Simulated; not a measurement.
# CePbAu, PBE: a self-consistent calculation at fixed positions

Program: an electronic-structure code (development build), plane waves with its own PAW datasets. The cell is a known structure type with other elements put in, then strained and with its atoms displaced. It was generated, and needn't be a real material.

## Input

Lengths are in Å, energies in eV and positions fractional. Keys for the starting density, mixing and convergence are left out.

```yaml
crystal:
  lattice:
    - [-0.068498, 3.409945, 3.39216]
    - [3.405975, -0.023539, 3.347201]
    - [3.386801, 3.345812, -0.004365]
  atoms:
    - { symbol: Ce, position: [0.467835, 0.533094, 0.502511] }
    - { symbol: Pb, position: [0.981968, 0.017482, 0.014681] }
    - { symbol: Au, position: [0.217108, 0.296152, 0.179323] }
kpoints:
  mp_grid: { grid: [5, 5, 5], shift: [0.5, 0.5, 0.5] }
magnetization:
  spin_polarized: false
scf:
  occupations: { method: fermi_dirac }
  lower_state_search: "off"
hamiltonian:
  pseudopotentials: { kind: paw }
  xc: pbe
basis:
  ecutwfc: 420
```

## Result

- Free energy: -31632.4478 eV per cell, -10544.1493 eV per atom (its zero depends on the PAW datasets)
- Energy extrapolated to zero smearing: -31632.3234 eV per cell
- Valence electrons: 45
- k-points at the start of the run: 63
- Spin: not polarised

Electrons near each atom are the smooth valence density's integral over a sphere (radii in Å: Ce 1.40, Pb 1.40, Au 1.40). The spheres may overlap, only waves up to 11 Å⁻¹ are summed, and the values aren't ionic charges.

| Atom | Electrons |
|---|---|
| Ce 1 | 9.43 |
| Pb 2 | 12.22 |
| Au 3 | 18.10 |

Long-wave Fourier components of the smooth valence density, as its integral over the cell times exp(-iG·r), in electrons:

| h k l | d, Å | Re | Im |
|---|---|---|---|
| 1 0 0 | 3.991 | 5.88 | -14.3 |
| 0 1 0 | 3.921 | -1.08 | -13.3 |
| 0 0 1 | 3.892 | 8.92 | -13.5 |
| 1 1 1 | 3.886 | -2.13 | 12.5 |
| 0 1 1 | 3.429 | 0.94 | -4.96 |
| 1 0 1 | 3.389 | 3.57 | -6.60 |
| 1 1 0 | 3.371 | 1.02 | 1.09 |
| 1 -1 0 | 2.442 | 16.7 | 6.95 |
| 1 0 -1 | 2.422 | 17.4 | -0.41 |
| 2 1 1 | 2.404 | 16.3 | 5.62 |
| 1 2 1 | 2.387 | 17.4 | -1.10 |
| 1 1 2 | 2.380 | 14.5 | 5.46 |
| 0 1 -1 | 2.376 | 15.0 | -6.71 |
| 1 -1 -1 | 2.088 | 2.32 | 8.07 |

This state isn't known to be the ground state.
